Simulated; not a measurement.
# Cr2F8Sr2, PBE: a self-consistent calculation at fixed positions

Program: an electronic-structure code (development build), plane waves with its own PAW datasets. The cell matches entry 1539545 of the Crystallography Open Database, at 1.005 times its volume per atom.

## Input

Lengths are in Å, energies in eV and positions fractional. Keys for the starting density, mixing and convergence are left out.

```yaml
crystal:
  lattice:
    - [-2.84143715, 2.84143715, 5.46950355]
    - [2.84143715, -2.84143715, 5.46950355]
    - [2.84143715, 2.84143715, -5.46950355]
  atoms:
    - { symbol: Cr, position: [0.0, 0.0, 0.0] }
    - { symbol: Cr, position: [0.5, 0.5, 0.0] }
    - { symbol: F, position: [0.4424, 0.4424, 0.6372] }
    - { symbol: F, position: [0.5576, 0.1948, 0.0] }
    - { symbol: F, position: [0.8052, 0.8052, 0.3628] }
    - { symbol: F, position: [0.1948, 0.5576, 0.0] }
    - { symbol: F, position: [0.9424, 0.3052, 0.0] }
    - { symbol: F, position: [0.0576, 0.0576, 0.3628] }
    - { symbol: F, position: [0.3052, 0.9424, 0.0] }
    - { symbol: F, position: [0.6948, 0.6948, 0.6372] }
    - { symbol: Sr, position: [0.75, 0.25, 0.5] }
    - { symbol: Sr, position: [0.25, 0.75, 0.5] }
kpoints:
  mp_grid: { grid: [4, 4, 5], shift: [0.0, 0.0, 0.0] }
magnetization:
  spin_polarized: true
scf:
  occupations: { method: fermi_dirac }
hamiltonian:
  pseudopotentials: { kind: paw }
  xc: pbe
basis:
  ecutwfc: 420
```

## Result

- Free energy: -20323.8503 eV per cell, -1693.6542 eV per atom (its zero depends on the PAW datasets)
- Energy extrapolated to zero smearing: -20323.7310 eV per cell
- Valence electrons: 104
- k-points at the start of the run: 27
- Spin: collinear
- Total spin moment of the cell: about 8.0 μB

Electrons near each atom are the smooth valence density's integral over a sphere (radii in Å: Cr 1.40, F 0.96, Sr 1.40). The spheres may overlap, only waves up to 11 Å⁻¹ are summed, and the values aren't ionic charges. The spin moments are the program's own, from other spheres that don't overlap.

| Atom | Electrons | Spin moment, μB |
|---|---|---|
| Cr 1 | 13.36 | 3.06 |
| Cr 2 | 13.36 | 3.06 |
| F 3 | 6.73 | 0.03 |
| F 4 | 6.73 | 0.03 |
| F 5 | 6.73 | 0.03 |
| F 6 | 6.73 | 0.03 |
| F 7 | 6.73 | 0.03 |
| F 8 | 6.73 | 0.03 |
| F 9 | 6.73 | 0.03 |
| F 10 | 6.73 | 0.03 |
| Sr 11 | 8.06 | 0.01 |
| Sr 12 | 8.06 | 0.01 |

Long-wave Fourier components of the smooth valence density, as its integral over the cell times exp(-iG·r), in electrons:

| h k l | d, Å | Re | Im |
|---|---|---|---|
| 1 1 -1 | 5.470 | 9.85 | 0.00 |
| 0 0 1 | 4.018 | 18.0 | 0.00 |
| 1 -1 0 | 4.018 | 18.0 | 0.00 |
| 0 2 -1 | 3.238 | 29.9 | 0.00 |
| 1 1 0 | 3.238 | 29.9 | 0.00 |
| 1 1 -2 | 3.238 | 29.9 | 0.00 |
| 2 0 -1 | 3.238 | 29.9 | 0.00 |
| 1 -1 1 | 2.841 | -1.11 | 0.00 |
| 1 -1 -1 | 2.841 | -1.11 | 0.00 |
| 2 2 -2 | 2.735 | -15.8 | 0.00 |
| 0 2 0 | 2.522 | 8.80 | 0.00 |
| 0 2 -2 | 2.522 | 8.80 | 0.00 |
| 2 0 0 | 2.522 | 8.80 | 0.00 |
| 2 0 -2 | 2.522 | 8.80 | 0.00 |

This state isn't known to be the ground state.
